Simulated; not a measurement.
# C2ONH7, a composed functional: a self-consistent calculation at fixed positions

Program: an electronic-structure code (development build), plane waves with its own PAW datasets. The system is an isolated atom, molecule or cluster in a periodic box.

## Input

Lengths are in Å, energies in eV and positions fractional. Keys for the starting density, mixing and convergence are left out.

```yaml
crystal:
  lattice:
    - [9.089097, 0.0, 0.0]
    - [0.0, 10.469716, 0.0]
    - [0.0, 0.0, 11.540187]
  atoms:
    - { symbol: C, position: [0.525105192, 0.588469334, 0.629525529] }
    - { symbol: O, position: [0.592587125, 0.501463356, 0.559818122] }
    - { symbol: C, position: [0.494237671, 0.42863474, 0.478623836] }
    - { symbol: "N", position: [0.471761557, 0.501950776, 0.38005716] }
    - { symbol: H, position: [0.47528424, 0.642285726, 0.550618187] }
    - { symbol: H, position: [0.433552533, 0.550805156, 0.668733783] }
    - { symbol: H, position: [0.580599646, 0.646311795, 0.679120004] }
    - { symbol: H, position: [0.407412875, 0.402942563, 0.518797968] }
    - { symbol: H, position: [0.556355951, 0.353688205, 0.452640307] }
    - { symbol: H, position: [0.415774255, 0.440173711, 0.320879996] }
    - { symbol: H, position: [0.561874006, 0.545221271, 0.353069476] }
kpoints:
  mp_grid: { grid: [1, 1, 1], shift: [0, 0, 0] }
magnetization:
  spin_polarized: false
scf:
  occupations: { method: fixed }
hamiltonian:
  pseudopotentials: { kind: paw }
  xc: { preset: r2scan0, exx: 0.074 }
basis:
  ecutwfc: 500
```

## Result

- Free energy: -1566.1617 eV per cell, -142.3783 eV per atom (its zero depends on the PAW datasets)
- Valence electrons: 26
- k-points at the start of the run: 1
- Spin: not polarised

Electrons near each atom are the smooth valence density's integral over a sphere (radii in Å: C 1.06, O 0.95, N 1.02, H 0.66). The spheres may overlap, only waves up to 11 Å⁻¹ are summed, and the values aren't ionic charges.

| Atom | Electrons |
|---|---|
| C 1 | 5.06 |
| O 2 | 6.00 |
| C 3 | 5.09 |
| N 4 | 5.59 |
| H 5 | 0.82 |
| H 6 | 0.98 |
| H 7 | 1.04 |
| H 8 | 1.09 |
| H 9 | 1.01 |
| H 10 | 0.87 |
| H 11 | 1.02 |

Long-wave Fourier components of the smooth valence density, as its integral over the cell times exp(-iG·r), in electrons:

| h k l | d, Å | Re | Im |
|---|---|---|---|
| 0 0 1 | 11.540 | -20.3 | 1.40 |
| 0 1 0 | 10.470 | -22.7 | 1.00 |
| 1 0 0 | 9.089 | -23.0 | 2.48 |
| 0 1 1 | 7.754 | 14.8 | -0.56 |
| 0 1 -1 | 7.754 | 20.6 | 0.81 |
| 1 0 1 | 7.140 | 15.6 | -3.28 |
| 1 0 -1 | 7.140 | 20.1 | -1.35 |
| 1 1 0 | 6.864 | 19.4 | -3.17 |
| 1 -1 0 | 6.864 | 20.6 | -1.30 |
| 1 1 1 | 5.899 | -10.6 | 2.10 |
| 1 1 -1 | 5.899 | -19.9 | 2.07 |
| 1 -1 1 | 5.899 | -16.5 | 2.90 |
| 1 -1 -1 | 5.899 | -15.3 | 1.62 |
| 0 0 2 | 5.770 | 8.09 | -2.04 |

This state isn't known to be the ground state.
